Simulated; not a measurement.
# B8Ni6Sc2, r2SCAN +U: a self-consistent calculation at fixed positions

Program: an electronic-structure code (development build), plane waves with its own PAW datasets. The cell is a known structure type with other elements put in, then strained and with its atoms displaced. It was generated, and needn't be a real material.

## Input

Lengths are in Å, energies in eV and positions fractional. Keys for the starting density, mixing and convergence are left out.

```yaml
crystal:
  lattice:
    - [2.835704, 0.000641, -0.000412]
    - [1.41657, -5.667651, 0.008878]
    - [0.001371, 0.015121, -9.446267]
  atoms:
    - { symbol: B, position: [0.693782, 0.686444, 0.740764] }
    - { symbol: B, position: [0.396484, 0.260689, 0.25415] }
    - { symbol: Ni, position: [0.207267, 0.60564, 0.389537] }
    - { symbol: Ni, position: [0.855278, 0.381187, 0.885964] }
    - { symbol: Ni, position: [0.812249, 0.401486, 0.615758] }
    - { symbol: Ni, position: [0.209261, 0.587038, 0.106514] }
    - { symbol: B, position: [0.303761, 0.254872, 0.757351] }
    - { symbol: B, position: [0.618875, 0.752454, 0.247174] }
    - { symbol: Sc, position: [0.477689, 0.997807, 0.014842] }
    - { symbol: Sc, position: [0.531408, 0.994758, 0.502798] }
    - { symbol: B, position: [0.118748, 0.676744, 0.875819] }
    - { symbol: B, position: [0.86963, 0.295058, 0.411101] }
    - { symbol: B, position: [0.930179, 0.273956, 0.109042] }
    - { symbol: B, position: [0.168659, 0.669726, 0.625976] }
    - { symbol: Ni, position: [0.028888, 0.972317, 0.742868] }
    - { symbol: Ni, position: [0.013356, 0.011241, 0.263365] }
kpoints:
  mp_grid: { grid: [6, 3, 2], shift: [0.5, 0.0, 0.0] }
magnetization:
  spin_polarized: false
scf:
  occupations: { method: fermi_dirac }
  lower_state_search: "off"
hamiltonian:
  pseudopotentials: { kind: paw }
  xc: r2scan
  hubbard:
    projectors: all-electron-ortho-atomic
    sites: [{ species: Ni, l: d, u_eff: 2.17 }]
basis:
  ecutwfc: 500
```

## Result

- Free energy: -40600.3699 eV per cell, -2537.5231 eV per atom (its zero depends on the PAW datasets)
- Energy extrapolated to zero smearing: -40600.2551 eV per cell
- Valence electrons: 154
- k-points at the start of the run: 18
- Spin: not polarised

Electrons near each atom are the smooth valence density's integral over a sphere (radii in Å: B 1.15, Ni 1.38, Sc 1.40). The spheres may overlap, only waves up to 11 Å⁻¹ are summed, and the values aren't ionic charges.

| Atom | Electrons |
|---|---|
| B 1 | 3.44 |
| B 2 | 3.02 |
| Ni 3 | 18.04 |
| Ni 4 | 18.44 |
| Ni 5 | 18.54 |
| Ni 6 | 17.99 |
| B 7 | 3.17 |
| B 8 | 2.88 |
| Sc 9 | 9.87 |
| Sc 10 | 9.87 |
| B 11 | 2.94 |
| B 12 | 2.91 |
| B 13 | 3.00 |
| B 14 | 3.18 |
| Ni 15 | 18.44 |
| Ni 16 | 18.76 |

Eigenvalues of the Hubbard occupation matrices (for one spin):

- Ni 3 3d: 0.82 0.84 0.88 0.92 0.93
- Ni 4 3d: 0.82 0.85 0.88 0.91 0.93
- Ni 5 3d: 0.82 0.83 0.88 0.91 0.94
- Ni 6 3d: 0.81 0.84 0.89 0.92 0.94
- Ni 15 3d: 0.80 0.85 0.89 0.92 0.94
- Ni 16 3d: 0.78 0.88 0.88 0.92 0.93

Long-wave Fourier components of the smooth valence density, as its integral over the cell times exp(-iG·r), in electrons:

| h k l | d, Å | Re | Im |
|---|---|---|---|
| 0 0 1 | 9.446 | -2.13 | 1.03 |
| 0 1 0 | 5.668 | -5.99 | -0.49 |
| 0 1 -1 | 4.867 | -17.7 | -0.12 |
| 0 1 1 | 4.853 | 14.0 | -4.89 |
| 0 0 2 | 4.723 | -11.3 | -0.76 |
| 0 1 -2 | 3.634 | -22.5 | -2.69 |
| 0 1 2 | 3.623 | -21.2 | 0.40 |
| 0 0 3 | 3.149 | 6.03 | -4.25 |
| 0 2 0 | 2.834 | 44.0 | 2.52 |
| 0 1 -3 | 2.756 | -22.8 | 1.27 |
| 1 0 0 | 2.751 | 35.2 | -6.39 |
| 1 1 0 | 2.751 | 25.7 | -3.60 |
| 0 1 3 | 2.749 | 29.8 | 3.22 |
| 0 2 -1 | 2.717 | 33.5 | 3.53 |

This state isn't known to be the ground state.
